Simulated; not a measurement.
# Te2Ni6O12, PBE: a self-consistent calculation at fixed positions

Program: an electronic-structure code (development build), plane waves with its own PAW datasets. The cell matches entry 2211031 of the Crystallography Open Database, at 0.993 times its volume per atom.

## Input

Lengths are in Å, energies in eV and positions fractional. Keys for the starting density, mixing and convergence are left out.

```yaml
crystal:
  lattice:
    - [2.54818551, 1.47119094, 4.57792523]
    - [-2.54818551, 1.47119094, 4.57792523]
    - [0.0, -5.88478372, 9.15585046]
  atoms:
    - { symbol: Te, position: [0.70847, 0.70857, 0.354235] }
    - { symbol: Te, position: [0.70847, 0.70857, 0.854235] }
    - { symbol: Ni, position: [0.50655, 0.50665, 0.253275] }
    - { symbol: Ni, position: [0.50655, 0.50665, 0.753275] }
    - { symbol: Ni, position: [0.2144, 0.2144, 0.1072] }
    - { symbol: Ni, position: [0.2144, 0.2144, 0.6072] }
    - { symbol: Ni, position: [0.01272, 0.01262, 0.00636] }
    - { symbol: Ni, position: [0.01272, 0.01262, 0.50636] }
    - { symbol: O, position: [0.9143, 0.3246, 0.3073] }
    - { symbol: O, position: [0.9143, 0.3246, 0.8073] }
    - { symbol: O, position: [0.6146, 0.9143, 0.1623] }
    - { symbol: O, position: [0.6146, 0.9143, 0.6623] }
    - { symbol: O, position: [0.3246, 0.6146, 0.45715] }
    - { symbol: O, position: [0.3246, 0.6146, 0.95715] }
    - { symbol: O, position: [0.4383, 0.087, 0.4053] }
    - { symbol: O, position: [0.4383, 0.087, 0.9053] }
    - { symbol: O, position: [0.8106, 0.4383, 0.0435] }
    - { symbol: O, position: [0.8106, 0.4383, 0.5435] }
    - { symbol: O, position: [0.087, 0.8106, 0.21915] }
    - { symbol: O, position: [0.087, 0.8106, 0.71915] }
kpoints:
  mp_grid: { grid: [4, 4, 2], shift: [0.0, 0.0, 0.5] }
magnetization:
  spin_polarized: true
scf:
  occupations: { method: fermi_dirac, width: 0.111 }
hamiltonian:
  pseudopotentials: { kind: paw }
  xc: pbe
basis:
  ecutwfc: 420
```

## Result

- Free energy: -55793.0723 eV per cell, -2789.6536 eV per atom (its zero depends on the PAW datasets)
- Energy extrapolated to zero smearing: -55793.0566 eV per cell
- Valence electrons: 212
- k-points at the start of the run: 16
- Spin: collinear

Electrons near each atom are the smooth valence density's integral over a sphere (radii in Å: Te 1.40, Ni 1.38, O 0.95). The spheres may overlap, only waves up to 11 Å⁻¹ are summed, and the values aren't ionic charges. The spin moments are the program's own, from other spheres that don't overlap.

| Atom | Electrons | Spin moment, μB |
|---|---|---|
| Te 1 | 15.32 | 0.01 |
| Te 2 | 15.32 | 0.01 |
| Ni 3 | 17.68 | 1.48 |
| Ni 4 | 17.68 | 1.48 |
| Ni 5 | 17.56 | 1.51 |
| Ni 6 | 17.56 | 1.51 |
| Ni 7 | 17.85 | -1.41 |
| Ni 8 | 17.85 | -1.41 |
| O 9 | 5.75 | 0.07 |
| O 10 | 5.75 | 0.07 |
| O 11 | 5.75 | 0.07 |
| O 12 | 5.75 | 0.07 |
| O 13 | 5.75 | 0.07 |
| O 14 | 5.75 | 0.07 |
| O 15 | 5.75 | 0.04 |
| O 16 | 5.75 | 0.04 |
| O 17 | 5.75 | 0.04 |
| O 18 | 5.75 | 0.04 |
| O 19 | 5.75 | 0.04 |
| O 20 | 5.75 | 0.04 |

Long-wave Fourier components of the smooth valence density, as its integral over the cell times exp(-iG·r), in electrons:

| h k l | d, Å | Re | Im |
|---|---|---|---|
| 1 1 2 | 4.578 | -0.10 | 1.97 |
| 0 1 0 | 4.202 | 0.30 | -5.44 |
| 1 0 0 | 4.202 | 0.29 | -5.48 |
| 0 0 2 | 4.202 | 0.29 | -5.48 |
| 0 1 2 | 3.713 | 11.7 | -37.1 |
| 1 0 2 | 3.713 | 11.7 | -37.1 |
| 1 1 0 | 3.713 | 11.7 | -37.1 |
| 1 1 4 | 2.710 | 69.3 | 19.0 |
| 1 2 2 | 2.710 | 69.3 | 19.0 |
| 2 1 2 | 2.710 | 69.3 | 19.0 |
| 1 -1 0 | 2.548 | 67.7 | -0.52 |
| 0 1 -2 | 2.548 | 67.7 | -0.54 |
| 1 0 -2 | 2.548 | 67.7 | 0.53 |
| 2 1 4 | 2.332 | 7.60 | -10.6 |

This state isn't known to be the ground state.
